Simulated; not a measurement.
# B2ErRh2, r2SCAN +U: a self-consistent calculation at fixed positions

Program: an electronic-structure code (development build), plane waves with its own PAW datasets. The cell is a known structure type with other elements put in, at an estimated volume. It was generated, and needn't be a real material.

## Input

Lengths are in Å, energies in eV and positions fractional. Keys for the starting density, mixing and convergence are left out.

```yaml
crystal:
  lattice:
    - [0.0, 3.605299, 0.0]
    - [3.605299, 0.0, 0.0]
    - [1.80265, 1.80265, -4.65841237]
  atoms:
    - { symbol: B, position: [0.375, 0.375, 0.25], spin: 0.0 }
    - { symbol: B, position: [0.625, 0.625, 0.75], spin: 0.0 }
    - { symbol: Er, position: [0.0, 0.0, 0.0], spin: 3.0 }
    - { symbol: Rh, position: [0.75, 0.25, 0.5], spin: 1.0 }
    - { symbol: Rh, position: [0.25, 0.75, 0.5], spin: 1.0 }
kpoints:
  mp_grid: { grid: [5, 5, 4], shift: [0.0, 0.0, 0.5] }
magnetization:
  spin_polarized: true
scf:
  occupations: { method: fermi_dirac, width: 0.0326 }
hamiltonian:
  pseudopotentials: { kind: paw }
  xc: r2scan
  hubbard: { projectors: atomic, sites: [{ species: Er, l: f, u_eff: 3.35 }] }
basis:
  ecutwfc: 500
```

## Result

- Free energy: -25246.2817 eV per cell, -5049.2563 eV per atom (its zero depends on the PAW datasets)
- Energy extrapolated to zero smearing: -25246.2776 eV per cell
- Valence electrons: 62
- k-points at the start of the run: 50 (the crystal's symmetry wasn't imposed)
- Spin: collinear
- Total spin moment of the cell: about 3.2 μB

Electrons near each atom are the smooth valence density's integral over a sphere (radii in Å: B 1.15, Er 1.40, Rh 1.40). The spheres may overlap, only waves up to 11 Å⁻¹ are summed, and the values aren't ionic charges. The spin moments are the program's own, from other spheres that don't overlap.

| Atom | Electrons | Spin moment, μB |
|---|---|---|
| B 1 | 3.06 | 0.00 |
| B 2 | 3.06 | 0.00 |
| Er 3 | 19.98 | 3.05 |
| Rh 4 | 17.06 | 0.01 |
| Rh 5 | 17.06 | 0.01 |

Eigenvalues of the Hubbard occupation matrices (spin up; spin down):

- Er 3 4f: 1.00 1.00 1.00 1.00 1.00 1.00 1.00; 0.01 0.01 0.01 1.00 1.00 1.00 1.00

Long-wave Fourier components of the smooth valence density, as its integral over the cell times exp(-iG·r), in electrons:

| h k l | d, Å | Re | Im |
|---|---|---|---|
| 0 0 1 | 4.658 | -9.88 | 0.00 |
| 0 1 1 | 3.362 | 13.1 | 0.00 |
| 1 0 1 | 3.362 | 13.1 | 0.00 |
| 0 1 0 | 3.362 | 13.1 | 0.00 |
| 1 0 0 | 3.362 | 13.1 | 0.00 |
| 1 -1 0 | 2.549 | -3.56 | 0.00 |
| 1 1 1 | 2.549 | -3.55 | 0.00 |
| 0 1 2 | 2.353 | 13.1 | 0.00 |
| 1 0 2 | 2.353 | 13.1 | 0.00 |
| 0 1 -1 | 2.353 | 13.1 | 0.00 |
| 1 0 -1 | 2.353 | 13.1 | 0.00 |
| 0 0 2 | 2.329 | 26.4 | 0.00 |
| 1 1 2 | 2.236 | 26.9 | 0.00 |
| 1 -1 1 | 2.236 | 26.9 | 0.00 |

This state isn't known to be the ground state. An open f shell has many self-consistent states, and a run often ends in a higher one.
